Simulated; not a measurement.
# VK3O8C, PBE: a self-consistent calculation at fixed positions

Program: an electronic-structure code (development build), plane waves with its own PAW datasets. The cell is strained, with displaced atoms. It was generated, and needn't be a real material.

## Input

Lengths are in Å, energies in eV and positions fractional. Keys for the starting density, mixing and convergence are left out.

```yaml
crystal:
  lattice:
    - [4.60165042, 4.74617046, 0.0013978]
    - [4.63549414, -4.77893302, 0.0021705]
    - [3.11977695, -0.01068102, -4.83167528]
  atoms:
    - { symbol: V, position: [0.4148912, 0.41684959, 0.79722173] }
    - { symbol: K, position: [0.01539446, 0.00848537, 0.70882821] }
    - { symbol: K, position: [0.77295129, 0.33376606, 0.14571844] }
    - { symbol: K, position: [0.32866684, 0.76440069, 0.16418793] }
    - { symbol: O, position: [0.30580154, 0.30626355, 0.1484119] }
    - { symbol: O, position: [0.66033934, 0.66275039, 0.73972067] }
    - { symbol: O, position: [0.66844101, 0.66365367, 0.33888359] }
    - { symbol: O, position: [0.91967246, 0.92319342, 0.30951279] }
    - { symbol: O, position: [0.44168507, 0.16223081, 0.69961723] }
    - { symbol: O, position: [0.16990881, 0.44226772, 0.69921297] }
    - { symbol: O, position: [0.64484055, 0.23294119, 0.73956409] }
    - { symbol: O, position: [0.22913752, 0.64097329, 0.74329203] }
    - { symbol: C, position: [0.7612631, 0.75693565, 0.44127923] }
kpoints:
  mp_grid: { grid: [3, 3, 4], shift: [0.5, 0.5, 0.0] }
magnetization:
  spin_polarized: false
scf:
  occupations: { method: fermi_dirac, width: 0.0362 }
  lower_state_search: "off"
hamiltonian:
  pseudopotentials: { kind: paw }
  xc: pbe
basis:
  ecutwfc: 420
```

## Result

- Free energy: -12317.8055 eV per cell, -947.5235 eV per atom (its zero depends on the PAW datasets)
- Energy extrapolated to zero smearing: -12317.8055 eV per cell
- Valence electrons: 92
- k-points at the start of the run: 19
- Spin: not polarised

Electrons near each atom are the smooth valence density's integral over a sphere (radii in Å: V 1.40, K 1.40, O 0.95, C 1.06). The spheres may overlap, only waves up to 11 Å⁻¹ are summed, and the values aren't ionic charges.

| Atom | Electrons |
|---|---|
| V 1 | 13.59 |
| K 2 | 7.81 |
| K 3 | 7.83 |
| K 4 | 7.83 |
| O 5 | 5.61 |
| O 6 | 5.75 |
| O 7 | 5.94 |
| O 8 | 5.95 |
| O 9 | 5.58 |
| O 10 | 5.63 |
| O 11 | 5.58 |
| O 12 | 5.61 |
| C 13 | 5.62 |

Long-wave Fourier components of the smooth valence density, as the integral over the cell of the density times exp(-iG·r), in electrons:

| h k l | d, Å | Re | Im |
|---|---|---|---|
| 0 1 0 | 6.035 | -13.2 | -2.76 |
| 1 0 0 | 5.999 | -12.5 | -3.25 |
| 0 1 1 | 4.916 | 5.70 | -17.1 |
| 1 0 1 | 4.898 | 6.14 | -16.5 |
| 0 0 1 | 4.833 | 0.42 | 16.4 |
| 1 -1 0 | 4.763 | 18.5 | -0.03 |
| 1 1 1 | 4.411 | -11.1 | 2.05 |
| 1 1 0 | 3.881 | 11.5 | 12.4 |
| 1 -1 1 | 3.393 | -7.33 | 4.52 |
| 1 -1 -1 | 3.392 | -7.77 | -4.36 |
| 0 2 1 | 3.247 | 6.83 | 21.6 |
| 2 0 1 | 3.225 | 7.78 | 21.0 |
| 0 1 -1 | 3.175 | -15.4 | 0.20 |
| 1 0 -1 | 3.170 | -14.6 | 1.16 |

This state isn't known to be the ground state.
